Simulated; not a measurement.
# Ru4Se8, PBE: a self-consistent calculation at fixed positions

Program: an electronic-structure code (development build), plane waves with its own PAW datasets. The cell is a known structure type with other elements put in, at an estimated volume. It was generated, and needn't be a real material.

## Input

Lengths are in Å, energies in eV and positions fractional. Keys for the starting density, mixing and convergence are left out.

```yaml
crystal:
  lattice:
    - [5.966549, 0.0, 0.0]
    - [0.0, 5.966549, 0.0]
    - [0.0, 0.0, 5.966549]
  atoms:
    - { symbol: Ru, position: [0.0, 0.0, 0.0] }
    - { symbol: Ru, position: [0.5, 0.0, 0.5] }
    - { symbol: Ru, position: [0.5, 0.5, 0.0] }
    - { symbol: Ru, position: [0.0, 0.5, 0.5] }
    - { symbol: Se, position: [0.384, 0.384, 0.384] }
    - { symbol: Se, position: [0.116, 0.616, 0.884] }
    - { symbol: Se, position: [0.884, 0.116, 0.616] }
    - { symbol: Se, position: [0.616, 0.884, 0.116] }
    - { symbol: Se, position: [0.616, 0.616, 0.616] }
    - { symbol: Se, position: [0.884, 0.384, 0.116] }
    - { symbol: Se, position: [0.116, 0.884, 0.384] }
    - { symbol: Se, position: [0.384, 0.116, 0.884] }
kpoints:
  mp_grid: { grid: [3, 3, 3], shift: [0.0, 0.0, 0.0] }
magnetization:
  spin_polarized: false
scf:
  occupations: { method: tetrahedron }
  lower_state_search: "off"
hamiltonian:
  pseudopotentials: { kind: paw }
  xc: pbe
basis:
  ecutwfc: 420
```

## Result

- Free energy: -67272.2038 eV per cell, -5606.0170 eV per atom (its zero depends on the PAW datasets)
- Valence electrons: 192
- k-points at the start of the run: 4
- Spin: not polarised

Electrons near each atom are the smooth valence density's integral over a sphere (radii in Å: Ru 1.40, Se 1.40). The spheres may overlap, only waves up to 11 Å⁻¹ are summed, and the values aren't ionic charges.

| Atom | Electrons |
|---|---|
| Ru 1 | 15.39 |
| Ru 2 | 15.39 |
| Ru 3 | 15.39 |
| Ru 4 | 15.39 |
| Se 5 | 15.23 |
| Se 6 | 15.23 |
| Se 7 | 15.23 |
| Se 8 | 15.23 |
| Se 9 | 15.23 |
| Se 10 | 15.23 |
| Se 11 | 15.23 |
| Se 12 | 15.23 |

Long-wave Fourier components of the smooth valence density, as its integral over the cell times exp(-iG·r), in electrons:

| h k l | d, Å | Re | Im |
|---|---|---|---|
| 1 1 1 | 3.445 | 4.44 | 0.00 |
| 1 1 -1 | 3.445 | 4.44 | 0.00 |
| 1 -1 1 | 3.445 | 4.44 | 0.00 |
| 1 -1 -1 | 3.445 | 4.44 | 0.00 |
| 0 0 2 | 2.983 | 48.3 | 0.00 |
| 0 2 0 | 2.983 | 48.3 | 0.00 |
| 2 0 0 | 2.983 | 48.3 | 0.00 |
| 0 2 1 | 2.668 | 52.8 | 0.00 |
| 0 2 -1 | 2.668 | -52.8 | 0.00 |
| 1 0 2 | 2.668 | 52.8 | 0.00 |
| 1 0 -2 | 2.668 | -52.8 | 0.00 |
| 2 1 0 | 2.668 | 52.8 | 0.00 |
| 2 -1 0 | 2.668 | -52.8 | 0.00 |
| 1 1 2 | 2.436 | -36.8 | 0.00 |

This state isn't known to be the ground state.
